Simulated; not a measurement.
# PdMn3N, a composed functional: a self-consistent calculation at fixed positions

Program: an electronic-structure code (development build), plane waves with its own PAW datasets. The cell is strained, with displaced atoms. It was generated, and needn't be a real material.

## Input

Lengths are in Å, energies in eV and positions fractional. Keys for the starting density, mixing and convergence are left out.

```yaml
crystal:
  lattice:
    - [3.959972, 0.171878, 0.004521]
    - [0.171878, 4.031435, -0.077521]
    - [0.004521, -0.077521, 4.110847]
  atoms:
    - { symbol: Pd, position: [0.983763, 0.018505, 0.013963], spin: 1.0 }
    - { symbol: Mn, position: [0.975847, 0.469199, 0.470989], spin: 4.5 }
    - { symbol: Mn, position: [0.523317, 0.946114, 0.462332], spin: 4.5 }
    - { symbol: Mn, position: [0.487151, 0.552255, 0.009948], spin: 4.5 }
    - { symbol: "N", position: [0.459193, 0.538979, 0.525234] }
kpoints:
  mp_grid: { grid: [5, 5, 5], shift: [0, 0, 0] }
magnetization:
  spin_polarized: true
scf:
  occupations: { method: cold, width: 0.1099 }
hamiltonian:
  pseudopotentials: { kind: paw }
  xc:
    exchange: pbe
    correlation: pbe
    exx: { coeff: 0.316, omega: 0.244 }
basis:
  ecutwfc: 420
```

## Result

- Free energy: -19054.8127 eV per cell, -3810.9625 eV per atom (its zero depends on the PAW datasets)
- Energy extrapolated to zero smearing: -19054.8130 eV per cell
- Valence electrons: 68
- k-points at the start of the run: 63
- Spin: collinear
- Total spin moment of the cell: about 4.4 μB

Electrons near each atom are the smooth valence density's integral over a sphere (radii in Å: Pd 1.40, Mn 1.40, N 1.02). The spheres may overlap, only waves up to 11 Å⁻¹ are summed, and the values aren't ionic charges. The spin moments are the program's own, from other spheres that don't overlap.

| Atom | Electrons | Spin moment, μB |
|---|---|---|
| Pd 1 | 17.48 | 0.13 |
| Mn 2 | 14.59 | 3.66 |
| Mn 3 | 15.03 | -3.17 |
| Mn 4 | 14.52 | 3.71 |
| N 5 | 5.25 | -0.05 |

Long-wave Fourier components of the smooth valence density, as its integral over the cell times exp(-iG·r), in electrons:

| h k l | d, Å | Re | Im |
|---|---|---|---|
| 0 0 1 | 4.109 | -1.42 | -6.42 |
| 0 1 0 | 4.018 | -1.69 | 4.92 |
| 1 0 0 | 3.949 | -1.85 | 2.99 |
| 1 1 0 | 2.946 | 5.17 | -8.08 |
| 0 1 -1 | 2.929 | 5.06 | 1.13 |
| 1 0 1 | 2.854 | 5.02 | -2.11 |
| 1 0 -1 | 2.840 | 3.36 | -1.38 |
| 0 1 1 | 2.819 | 5.64 | -1.59 |
| 1 -1 0 | 2.703 | 3.85 | 12.7 |
| 1 1 -1 | 2.422 | 33.2 | -0.35 |
| 1 1 1 | 2.367 | 30.3 | 4.84 |
| 1 -1 1 | 2.289 | 31.0 | 2.25 |
| 1 -1 -1 | 2.228 | 27.9 | -2.52 |
| 0 0 2 | 2.054 | 31.5 | 3.26 |

This state isn't known to be the ground state.
